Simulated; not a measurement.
# Si4Sr4F24, PBE: a self-consistent calculation at fixed positions

Program: an electronic-structure code (development build), plane waves with its own PAW datasets. The cell is a slab in vacuum. It was generated, and needn't be a real material.

## Input

Lengths are in Å, energies in eV and positions fractional. Keys for the starting density, mixing and convergence are left out.

```yaml
crystal:
  lattice:
    - [4.7095, 0.0, 0.0]
    - [-0.635437, 4.572452, 0.0]
    - [0.0, 0.0, 34.33271189]
  atoms:
    - { symbol: Si, position: [0.939763, 0.922483, 0.28146056] }
    - { symbol: Si, position: [0.748076, 0.741213, 0.41575088] }
    - { symbol: Si, position: [0.573932, 0.537588, 0.55091959] }
    - { symbol: Si, position: [0.395562, 0.335848, 0.68528296] }
    - { symbol: Sr, position: [0.335922, 0.327707, 0.34954815] }
    - { symbol: Sr, position: [0.169147, 0.134368, 0.48523633] }
    - { symbol: Sr, position: [0.994373, 0.934049, 0.6176977] }
    - { symbol: Sr, position: [0.801625, 0.743649, 0.7524227] }
    - { symbol: F, position: [0.729524, 0.069786, 0.2475773] }
    - { symbol: F, position: [0.549301, 0.863047, 0.38301927] }
    - { symbol: F, position: [0.365689, 0.670675, 0.51566282] }
    - { symbol: F, position: [0.190176, 0.478402, 0.65268212] }
    - { symbol: F, position: [0.669433, 0.667128, 0.29428211] }
    - { symbol: F, position: [0.475432, 0.462857, 0.42817561] }
    - { symbol: F, position: [0.296026, 0.270347, 0.5609878] }
    - { symbol: F, position: [0.128138, 0.073558, 0.6959049] }
    - { symbol: F, position: [0.067832, 0.735519, 0.24780366] }
    - { symbol: F, position: [0.867037, 0.516182, 0.38296606] }
    - { symbol: F, position: [0.706766, 0.313399, 0.51622106] }
    - { symbol: F, position: [0.523121, 0.121679, 0.65141142] }
    - { symbol: F, position: [0.142934, 0.791405, 0.31548993] }
    - { symbol: F, position: [0.959855, 0.587625, 0.45041965] }
    - { symbol: F, position: [0.781228, 0.4033, 0.58462429] }
    - { symbol: F, position: [0.600113, 0.198423, 0.72092212] }
    - { symbol: F, position: [0.810905, 0.135464, 0.31709882] }
    - { symbol: F, position: [0.635147, 0.928528, 0.4514216] }
    - { symbol: F, position: [0.44242, 0.739704, 0.58481819] }
    - { symbol: F, position: [0.273683, 0.565155, 0.71971004] }
    - { symbol: F, position: [0.194279, 0.194162, 0.27057257] }
    - { symbol: F, position: [0.015326, 0.999412, 0.40490437] }
    - { symbol: F, position: [0.844966, 0.805254, 0.54034454] }
    - { symbol: F, position: [0.665735, 0.606091, 0.67439226] }
kpoints:
  mp_grid: { grid: [4, 4, 1], shift: [0.5, 0.0, 0.0] }
magnetization:
  spin_polarized: false
scf:
  occupations: { method: fermi_dirac }
  lower_state_search: "off"
hamiltonian:
  pseudopotentials: { kind: paw }
  xc: pbe
efield:
  axis: 3
  dipole_correction: true
basis:
  ecutwfc: 420
```

## Result

- Free energy: -36157.3397 eV per cell, -1129.9169 eV per atom (its zero depends on the PAW datasets)
- Energy extrapolated to zero smearing: -36157.2125 eV per cell
- Valence electrons: 224
- k-points at the start of the run: 8
- Spin: not polarised

Electrons near each atom are the smooth valence density's integral over a sphere (radii in Å: Si 1.40, Sr 1.40, F 0.96). The spheres may overlap, only waves up to 11 Å⁻¹ are summed, and the values aren't ionic charges.

| Atom | Electrons |
|---|---|
| Si 1 | 8.47 |
| Si 2 | 8.49 |
| Si 3 | 7.76 |
| Si 4 | 7.88 |
| Sr 5 | 7.88 |
| Sr 6 | 7.90 |
| Sr 7 | 7.89 |
| Sr 8 | 7.87 |
| F 9 | 6.63 |
| F 10 | 6.85 |
| F 11 | 6.79 |
| F 12 | 6.82 |
| F 13 | 6.77 |
| F 14 | 6.79 |
| F 15 | 6.80 |
| F 16 | 6.82 |
| F 17 | 6.72 |
| F 18 | 6.82 |
| F 19 | 6.78 |
| F 20 | 6.81 |
| F 21 | 6.81 |
| F 22 | 6.78 |
| F 23 | 6.81 |
| F 24 | 6.79 |
| F 25 | 6.78 |
| F 26 | 6.84 |
| F 27 | 6.82 |
| F 28 | 6.78 |
| F 29 | 6.74 |
| F 30 | 6.82 |
| F 31 | 6.80 |
| F 32 | 6.80 |

Long-wave Fourier components of the smooth valence density, as its integral over the cell times exp(-iG·r), in electrons:

| h k l | d, Å | Re | Im |
|---|---|---|---|
| 0 0 1 | 34.333 | -132 | -3.66 |
| 0 0 2 | 17.166 | -15.3 | -0.81 |
| 0 0 3 | 11.444 | 41.0 | 3.88 |
| 0 0 4 | 8.583 | 16.2 | 2.66 |
| 0 0 5 | 6.867 | -24.1 | -5.10 |
| 0 0 6 | 5.722 | -17.0 | -7.30 |
| 0 0 7 | 4.905 | 25.9 | 17.3 |
| 1 0 0 | 4.665 | -0.12 | 10.9 |
| 1 0 1 | 4.622 | 10.8 | -21.4 |
| 1 0 -1 | 4.622 | 0.06 | 9.78 |
| 0 1 0 | 4.572 | -0.67 | 9.12 |
| 0 1 1 | 4.532 | 11.3 | -17.7 |
| 0 1 -1 | 4.532 | 0.60 | 9.47 |
| 1 0 2 | 4.501 | -17.8 | 9.74 |

This state isn't known to be the ground state.
